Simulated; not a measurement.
# N4C3H4, a composed functional: a self-consistent calculation at fixed positions

Program: an electronic-structure code (development build), plane waves with its own PAW datasets. The system is an isolated atom, molecule or cluster in a periodic box.

## Input

Lengths are in Å, energies in eV and positions fractional. Keys for the starting density, mixing and convergence are left out.

```yaml
crystal:
  lattice:
    - [13.110589, 0.0, 0.0]
    - [0.0, 12.165448, 0.0]
    - [0.0, 0.0, 11.800389]
  atoms:
    - { symbol: "N", position: [0.499194216, 0.535265662, 0.378478762], spin: 0.1429 }
    - { symbol: "N", position: [0.430456956, 0.464963522, 0.350523244], spin: 0.1429 }
    - { symbol: C, position: [0.385714057, 0.392130397, 0.423956906], spin: 0.1429 }
    - { symbol: "N", position: [0.418592854, 0.397425302, 0.536744249], spin: 0.1429 }
    - { symbol: C, position: [0.500620071, 0.467688132, 0.568366691], spin: 0.1429 }
    - { symbol: C, position: [0.538122598, 0.534094122, 0.480321853], spin: 0.1429 }
    - { symbol: "N", position: [0.619047681, 0.621121479, 0.516655868], spin: 0.1429 }
    - { symbol: H, position: [0.332196377, 0.333363143, 0.404860835], spin: 0.0 }
    - { symbol: H, position: [0.522915998, 0.46556994, 0.649476756], spin: 0.0 }
    - { symbol: H, position: [0.667803623, 0.572756219, 0.56853482], spin: 0.0 }
    - { symbol: H, position: [0.585708047, 0.666636857, 0.559219631], spin: 0.0 }
kpoints:
  mp_grid: { grid: [1, 1, 1], shift: [0.0, 0.0, 0.0] }
magnetization:
  spin_polarized: true
scf:
  occupations: { method: fermi_dirac }
hamiltonian:
  pseudopotentials: { kind: paw }
  xc: { exchange: r2scan, correlation: pbesol }
basis:
  ecutwfc: 500
total_charge: 1
```

## Result

- Free energy: -2354.9209 eV per cell, -214.0837 eV per atom (its zero depends on the PAW datasets)
- Energy extrapolated to zero smearing: -2354.9176 eV per cell
- Valence electrons: 35
- k-points at the start of the run: 1
- Spin: collinear
- Total spin moment of the cell: about 1.0 μB

Electrons near each atom are the smooth valence density's integral over a sphere (radii in Å: N 1.02, C 1.06, H 0.66). The spheres may overlap, only waves up to 11 Å⁻¹ are summed, and the values aren't ionic charges. The spin moments are the program's own, from other spheres that don't overlap.

| Atom | Electrons | Spin moment, μB |
|---|---|---|
| N 1 | 5.59 | 0.10 |
| N 2 | 5.47 | 0.18 |
| C 3 | 4.74 | 0.01 |
| N 4 | 5.17 | 0.15 |
| C 5 | 4.65 | 0.00 |
| C 6 | 4.82 | 0.03 |
| N 7 | 5.45 | 0.02 |
| H 8 | 0.94 | 0.00 |
| H 9 | 0.98 | 0.01 |
| H 10 | 0.88 | 0.00 |
| H 11 | 1.30 | 0.00 |

Long-wave Fourier components of the smooth valence density, as its integral over the cell times exp(-iG·r), in electrons:

| h k l | d, Å | Re | Im |
|---|---|---|---|
| 1 0 0 | 13.111 | -29.7 | -2.06 |
| 0 1 0 | 12.165 | -29.5 | -1.56 |
| 0 0 1 | 11.800 | -29.1 | -5.37 |
| 1 1 0 | 8.918 | 18.4 | 3.21 |
| 1 -1 0 | 8.918 | 32.6 | 0.47 |
| 1 0 1 | 8.771 | 21.2 | 5.57 |
| 1 0 -1 | 8.771 | 27.7 | -3.85 |
| 0 1 1 | 8.470 | 23.2 | 5.91 |
| 0 1 -1 | 8.470 | 25.2 | -4.14 |
| 1 1 1 | 7.115 | -11.3 | -5.58 |
| 1 1 -1 | 7.115 | -17.4 | 2.24 |
| 1 -1 1 | 7.115 | -24.8 | -5.02 |
| 1 -1 -1 | 7.115 | -29.4 | 5.13 |
| 2 0 0 | 6.555 | 17.4 | 3.61 |

This state isn't known to be the ground state.
